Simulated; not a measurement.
# Ni7Sb4Sm3, PBE: a self-consistent calculation at fixed positions

Program: an electronic-structure code (development build), plane waves with its own PAW datasets. The cell is a known structure type with other elements put in, then strained and with its atoms displaced. It was generated, and needn't be a real material.

## Input

Lengths are in Å, energies in eV and positions fractional. Keys for the starting density, mixing and convergence are left out.

```yaml
crystal:
  lattice:
    - [-0.061764, 4.064921, -0.025656]
    - [7.793381, -2.151005, 0.030674]
    - [-1.694, 2.105922, -7.717514]
  atoms:
    - { symbol: Ni, position: [0.025737, 0.706155, 0.679058] }
    - { symbol: Ni, position: [0.991135, 0.292859, 0.314676] }
    - { symbol: Sb, position: [0.176308, 0.317401, 0.972616] }
    - { symbol: Sb, position: [0.832486, 0.682487, 0.029746] }
    - { symbol: Ni, position: [0.391234, 0.600035, 0.850555] }
    - { symbol: Ni, position: [0.623551, 0.410592, 0.160334] }
    - { symbol: Sm, position: [0.163396, 0.662915, 0.315742] }
    - { symbol: Sm, position: [0.830715, 0.335968, 0.682766] }
    - { symbol: Ni, position: [0.500051, 0.504573, 0.500978] }
    - { symbol: Sm, position: [0.503225, 0.998601, 0.996448] }
    - { symbol: Sb, position: [0.356374, 0.137336, 0.414587] }
    - { symbol: Sb, position: [0.627441, 0.86208, 0.589227] }
    - { symbol: Ni, position: [0.168691, 0.057127, 0.722258] }
    - { symbol: Ni, position: [0.828865, 0.928583, 0.274613] }
kpoints:
  mp_grid: { grid: [5, 3, 3], shift: [0.0, 0.0, 0.0] }
magnetization:
  spin_polarized: false
scf:
  occupations: { method: fermi_dirac }
  lower_state_search: "off"
hamiltonian:
  pseudopotentials: { kind: paw }
  xc: pbe
basis:
  ecutwfc: 420
```

## Result

- Free energy: -91543.2913 eV per cell, -6538.8065 eV per atom (its zero depends on the PAW datasets)
- Energy extrapolated to zero smearing: -91542.0650 eV per cell
- Valence electrons: 234
- k-points at the start of the run: 23
- Spin: not polarised

Electrons near each atom are the smooth valence density's integral over a sphere (radii in Å: Ni 1.38, Sb 1.40, Sm 1.40). The spheres may overlap, only waves up to 11 Å⁻¹ are summed, and the values aren't ionic charges.

| Atom | Electrons |
|---|---|
| Ni 1 | 17.74 |
| Ni 2 | 17.69 |
| Sb 3 | 13.42 |
| Sb 4 | 13.47 |
| Ni 5 | 17.85 |
| Ni 6 | 17.85 |
| Sm 7 | 13.84 |
| Sm 8 | 13.82 |
| Ni 9 | 17.56 |
| Sm 10 | 13.76 |
| Sb 11 | 13.34 |
| Sb 12 | 13.40 |
| Ni 13 | 17.79 |
| Ni 14 | 17.78 |

Long-wave Fourier components of the smooth valence density, as its integral over the cell times exp(-iG·r), in electrons:

| h k l | d, Å | Re | Im |
|---|---|---|---|
| 0 0 1 | 7.700 | -11.4 | -0.55 |
| 0 1 0 | 7.582 | -17.3 | 2.94 |
| 0 1 -1 | 6.090 | 11.0 | -1.89 |
| 0 1 1 | 4.906 | -22.5 | 2.18 |
| 1 -1 1 | 3.892 | 3.99 | -1.48 |
| 0 0 2 | 3.850 | -18.6 | -0.95 |
| 1 0 0 | 3.818 | 3.07 | -1.01 |
| 0 2 0 | 3.791 | 4.56 | 0.18 |
| 0 1 -2 | 3.772 | -20.6 | 0.21 |
| 1 -1 0 | 3.767 | 19.0 | -0.14 |
| 1 0 1 | 3.741 | 18.3 | -0.52 |
| 0 2 -1 | 3.730 | -25.7 | -0.49 |
| 1 -1 2 | 3.239 | -27.1 | 3.57 |
| 1 -2 1 | 3.237 | 1.10 | 0.72 |

This state isn't known to be the ground state.
